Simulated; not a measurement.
# Ru2O4, r2SCAN with spin-orbit coupling: a self-consistent calculation at fixed positions

Program: an electronic-structure code (development build), plane waves with its own PAW datasets. The cell matches entry 1000058 of the Crystallography Open Database, at 1.015 times its volume per atom.

## Input

Lengths are in Å, energies in eV and positions fractional. Keys for the starting density, mixing and convergence are left out.

```yaml
crystal:
  lattice:
    - [4.519537, 0.0, 0.0]
    - [0.0, 4.519537, 0.0]
    - [0.0, 0.0, 3.120599]
  atoms:
    - { symbol: Ru, position: [0.0, 0.0, 0.0], spin: 2, spin_axis: [0.0, 0.0, 1.0] }
    - { symbol: Ru, position: [0.5, 0.5, 0.5], spin: -2, spin_axis: [0.0, 0.0, 1.0] }
    - { symbol: O, position: [0.3053, 0.3053, 0.0] }
    - { symbol: O, position: [0.1947, 0.8053, 0.5] }
    - { symbol: O, position: [0.6947, 0.6947, 0.0] }
    - { symbol: O, position: [0.8053, 0.1947, 0.5] }
kpoints:
  mp_grid: { grid: [4, 4, 6], shift: [0.5, 0.5, 0.0] }
magnetization:
  noncollinear: true
  spin_orbit: true
scf:
  occupations: { method: gaussian, width: 0.111 }
hamiltonian:
  pseudopotentials: { kind: paw_fr }
  xc: r2scan
basis:
  ecutwfc: 500
```

## Result

- Free energy: -14039.4352 eV per cell, -2339.9059 eV per atom (its zero depends on the PAW datasets)
- Energy extrapolated to zero smearing: -14039.4276 eV per cell
- Valence electrons: 56
- k-points at the start of the run: 12
- Spin: spinor wavefunctions
- Total spin moment of the cell: about (0.0, 0.0, 0.0) μB

Electrons near each atom are the smooth valence density's integral over a sphere (radii in Å: Ru 1.40, O 0.95). The spheres may overlap, only waves up to 11 Å⁻¹ are summed, and the values aren't ionic charges. The spin moments are the program's own, under a smooth weight round each atom that overlaps its neighbours', so an atom can show some of a neighbour's spin and they needn't add up to the total.

| Atom | Electrons | Spin moment (x, y, z), μB |
|---|---|---|
| Ru 1 | 15.70 | 0.00, 0.00, 0.90 |
| Ru 2 | 15.70 | 0.00, 0.00, -0.90 |
| O 3 | 5.76 | 0.00, 0.00, -0.03 |
| O 4 | 5.76 | 0.00, 0.00, 0.03 |
| O 5 | 5.76 | 0.00, 0.00, -0.03 |
| O 6 | 5.76 | 0.00, 0.00, 0.03 |

Long-wave Fourier components of the smooth valence density, as its integral over the cell times exp(-iG·r), in electrons:

| h k l | d, Å | Re | Im |
|---|---|---|---|
| 1 1 0 | 3.196 | 22.0 | 0.00 |
| 1 -1 0 | 3.196 | 22.0 | 0.00 |
| 0 1 1 | 2.568 | 10.8 | 0.00 |
| 0 1 -1 | 2.568 | 10.8 | 0.00 |
| 1 0 1 | 2.568 | 10.8 | 0.00 |
| 1 0 -1 | 2.568 | 10.8 | 0.00 |
| 0 2 0 | 2.260 | 3.23 | 0.00 |
| 2 0 0 | 2.260 | 3.23 | 0.00 |
| 1 1 1 | 2.233 | -12.1 | 0.00 |
| 1 1 -1 | 2.233 | -12.1 | 0.00 |
| 1 -1 1 | 2.233 | 12.1 | 0.00 |
| 1 -1 -1 | 2.233 | 12.1 | 0.00 |
| 1 2 0 | 2.021 | 7.48 | 0.00 |
| 1 -2 0 | 2.021 | -7.48 | 0.00 |

This state isn't known to be the ground state.
